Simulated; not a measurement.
# H4Ti2Fe2, PBE: a self-consistent calculation at fixed positions

Program: an electronic-structure code (development build), plane waves with its own PAW datasets. The cell is strained, with displaced atoms. It was generated, and needn't be a real material.

## Input

Lengths are in Å, energies in eV and positions fractional. Keys for the starting density, mixing and convergence are left out.

```yaml
crystal:
  lattice:
    - [4.77755, -0.006631, 0.044254]
    - [-0.591572, 4.659058, 0.00581]
    - [0.026648, 0.006829, 2.89208]
  atoms:
    - { symbol: H, position: [0.99885, 0.992969, 0.987945] }
    - { symbol: Ti, position: [0.224661, 0.25589, 0.522701] }
    - { symbol: Ti, position: [0.73439, 0.765039, 0.488232] }
    - { symbol: H, position: [0.507786, 0.99308, 0.026996] }
    - { symbol: H, position: [0.979582, 0.501542, 0.520238] }
    - { symbol: H, position: [0.523616, 0.48172, 0.982704] }
    - { symbol: Fe, position: [0.215654, 0.745706, 0.998821] }
    - { symbol: Fe, position: [0.781928, 0.262447, 0.016357] }
kpoints:
  mp_grid: { grid: [4, 4, 6], shift: [0.0, 0.5, 0.0] }
magnetization:
  spin_polarized: false
scf:
  occupations: { method: fermi_dirac }
  lower_state_search: "off"
hamiltonian:
  pseudopotentials: { kind: paw }
  xc: pbe
basis:
  ecutwfc: 420
```

## Result

- Free energy: -14025.2092 eV per cell, -1753.1512 eV per atom (its zero depends on the PAW datasets)
- Energy extrapolated to zero smearing: -14025.1021 eV per cell
- Valence electrons: 60
- k-points at the start of the run: 48
- Spin: not polarised

Electrons near each atom are the smooth valence density's integral over a sphere (radii in Å: H 0.66, Ti 1.40, Fe 1.40). The spheres may overlap, only waves up to 11 Å⁻¹ are summed, and the values aren't ionic charges.

| Atom | Electrons |
|---|---|
| H 1 | 0.75 |
| Ti 2 | 11.14 |
| Ti 3 | 11.09 |
| H 4 | 0.71 |
| H 5 | 0.72 |
| H 6 | 0.69 |
| Fe 7 | 16.02 |
| Fe 8 | 16.16 |

Long-wave Fourier components of the smooth valence density, as its integral over the cell times exp(-iG·r), in electrons:

| h k l | d, Å | Re | Im |
|---|---|---|---|
| 1 0 0 | 4.738 | 6.36 | 0.40 |
| 0 1 0 | 4.658 | -0.90 | 0.00 |
| 1 -1 0 | 3.556 | -8.60 | 2.15 |
| 1 1 0 | 3.128 | 7.72 | -1.45 |
| 0 0 1 | 2.892 | 9.57 | -0.49 |
| 1 0 1 | 2.489 | 5.15 | 0.08 |
| 0 1 1 | 2.462 | -0.09 | -0.15 |
| 0 1 -1 | 2.451 | -0.55 | 0.21 |
| 1 0 -1 | 2.448 | 0.33 | -0.19 |
| 2 0 0 | 2.369 | -27.1 | -3.34 |
| 0 2 0 | 2.329 | -28.4 | 2.71 |
| 1 -1 1 | 2.255 | -28.2 | -1.43 |
| 1 -1 -1 | 2.232 | -28.0 | -4.12 |
| 2 -1 0 | 2.229 | -6.12 | -0.15 |

This state isn't known to be the ground state.
